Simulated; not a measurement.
# GdPd2Al3, r2SCAN0: a self-consistent calculation at fixed positions

Program: an electronic-structure code (development build), plane waves with its own PAW datasets. The cell is strained, with displaced atoms. It was generated, and needn't be a real material.

## Input

Lengths are in Å, energies in eV and positions fractional. Keys for the starting density, mixing and convergence are left out.

```yaml
crystal:
  lattice:
    - [5.463017, -0.059905, 0.10265]
    - [-2.783387, 4.80701, -0.032224]
    - [0.079839, 0.017155, 4.150117]
  atoms:
    - { symbol: Gd, position: [0.06243, 0.934943, 0.944089], spin: 7.0 }
    - { symbol: Pd, position: [0.327727, 0.661009, 0.953372], spin: 1.0 }
    - { symbol: Pd, position: [0.628497, 0.336047, 0.987522], spin: 1.0 }
    - { symbol: Al, position: [0.498364, 0.970562, 0.531115] }
    - { symbol: Al, position: [0.468664, 0.435392, 0.486572] }
    - { symbol: Al, position: [0.928589, 0.458033, 0.565075] }
kpoints:
  mp_grid: { grid: [4, 4, 4], shift: [0, 0, 0] }
magnetization:
  spin_polarized: true
scf:
  occupations: { method: fermi_dirac }
hamiltonian:
  pseudopotentials: { kind: paw }
  xc: r2scan0
basis:
  ecutwfc: 500
```

## Result

- Free energy: -24936.6753 eV per cell, -4156.1125 eV per atom (its zero depends on the PAW datasets)
- Energy extrapolated to zero smearing: -24936.6655 eV per cell
- Valence electrons: 63
- k-points at the start of the run: 36
- Spin: collinear
- Total spin moment of the cell: about 7.7 μB

Electrons near each atom are the smooth valence density's integral over a sphere (radii in Å: Gd 1.40, Pd 1.40, Al 1.40). The spheres may overlap, only waves up to 11 Å⁻¹ are summed, and the values aren't ionic charges. The spin moments are the program's own, from other spheres that don't overlap.

| Atom | Electrons | Spin moment, μB |
|---|---|---|
| Gd 1 | 15.80 | 7.10 |
| Pd 2 | 17.63 | 0.02 |
| Pd 3 | 17.79 | 0.04 |
| Al 4 | 2.44 | 0.01 |
| Al 5 | 2.42 | 0.00 |
| Al 6 | 2.56 | 0.01 |

Long-wave Fourier components of the smooth valence density, as its integral over the cell times exp(-iG·r), in electrons:

| h k l | d, Å | Re | Im |
|---|---|---|---|
| 1 -1 0 | 4.785 | -3.41 | -12.0 |
| 0 1 0 | 4.776 | -4.36 | 4.66 |
| 1 0 0 | 4.695 | -6.27 | -7.36 |
| 0 0 1 | 4.148 | 36.4 | 10.5 |
| 1 -1 1 | 3.180 | -0.83 | -8.72 |
| 1 0 1 | 3.167 | 0.02 | -4.33 |
| 0 1 1 | 3.145 | -6.26 | 4.75 |
| 0 1 -1 | 3.118 | 1.01 | 2.85 |
| 1 -1 -1 | 3.090 | -2.03 | -8.66 |
| 1 0 -1 | 3.053 | -7.44 | -6.53 |
| 1 -2 0 | 2.777 | 24.6 | -6.06 |
| 2 -1 0 | 2.729 | 23.4 | -3.46 |
| 1 1 0 | 2.724 | 30.4 | 3.13 |
| 2 -2 0 | 2.393 | -12.9 | -11.7 |

This state isn't known to be the ground state.
